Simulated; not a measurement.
# H2Cl2Er2, PBE +U: a self-consistent calculation at fixed positions

Program: an electronic-structure code (development build), plane waves with its own PAW datasets. The cell matches entry 1530725 of the Crystallography Open Database, at 1.019 times its volume per atom.

## Input

Lengths are in Å, energies in eV and positions fractional. Keys for the starting density, mixing and convergence are left out.

```yaml
crystal:
  lattice:
    - [1.86403796, 1.07619915, 9.11960746]
    - [-1.86403796, 1.07619915, 9.11960746]
    - [0.0, -2.15240837, 9.11960746]
  atoms:
    - { symbol: H, position: [0.198, 0.198, 0.198] }
    - { symbol: H, position: [0.802, 0.802, 0.802] }
    - { symbol: Cl, position: [0.3893, 0.3893, 0.3893] }
    - { symbol: Cl, position: [0.6107, 0.6107, 0.6107] }
    - { symbol: Er, position: [0.11723, 0.11723, 0.11723], spin: 2.1 }
    - { symbol: Er, position: [0.88277, 0.88277, 0.88277], spin: -2.1 }
  symmetry: { detect: false, time_reversal: true }
kpoints:
  mp_grid: { grid: [6, 6, 6], shift: [0.0, 0.0, 0.0] }
magnetization:
  spin_polarized: true
scf:
  occupations: { method: methfessel_paxton, width: 0.0123 }
hamiltonian:
  pseudopotentials: { kind: paw }
  xc: pbe
  hubbard:
    projectors: all-electron-ortho-atomic
    sites: [{ species: Er, l: f, u: 7.87, j: 0.41 }]
basis:
  ecutwfc: 420
```

## Result

- Free energy: -26373.1209 eV per cell, -4395.5202 eV per atom (its zero depends on the PAW datasets)
- Energy extrapolated to zero smearing: -26373.1209 eV per cell
- Valence electrons: 60
- k-points at the start of the run: 112
- Spin: collinear
- Total spin moment of the cell: about 0.0 μB

Electrons near each atom are the smooth valence density's integral over a sphere (radii in Å: H 0.66, Cl 1.28, Er 1.40). The spheres may overlap, only waves up to 11 Å⁻¹ are summed, and the values aren't ionic charges. The spin moments are the program's own, from other spheres that don't overlap.

| Atom | Electrons | Spin moment, μB |
|---|---|---|
| H 1 | 0.70 | 0.00 |
| H 2 | 0.70 | 0.00 |
| Cl 3 | 6.26 | -0.01 |
| Cl 4 | 6.26 | 0.01 |
| Er 5 | 19.85 | 2.99 |
| Er 6 | 19.85 | -2.99 |

Long-wave Fourier components of the smooth valence density, as its integral over the cell times exp(-iG·r), in electrons:

| h k l | d, Å | Re | Im |
|---|---|---|---|
| 1 1 1 | 9.120 | -19.9 | 0.00 |
| 2 2 2 | 4.560 | -14.7 | 0.00 |
| 0 1 0 | 3.206 | 16.6 | 0.00 |
| 1 0 0 | 3.206 | 16.6 | 0.00 |
| 0 0 1 | 3.206 | 16.6 | 0.00 |
| 0 1 1 | 3.142 | 3.09 | 0.00 |
| 1 0 1 | 3.142 | 3.09 | 0.00 |
| 1 1 0 | 3.142 | 3.10 | 0.00 |
| 3 3 3 | 3.040 | 20.3 | 0.00 |
| 1 1 2 | 2.920 | -33.5 | 0.00 |
| 1 2 1 | 2.920 | -33.5 | 0.00 |
| 2 1 1 | 2.920 | -33.5 | 0.00 |
| 1 2 2 | 2.781 | -16.1 | 0.00 |
| 2 1 2 | 2.781 | -16.1 | 0.00 |

This state isn't known to be the ground state. An open f shell has many self-consistent states, and a run often ends in a higher one.
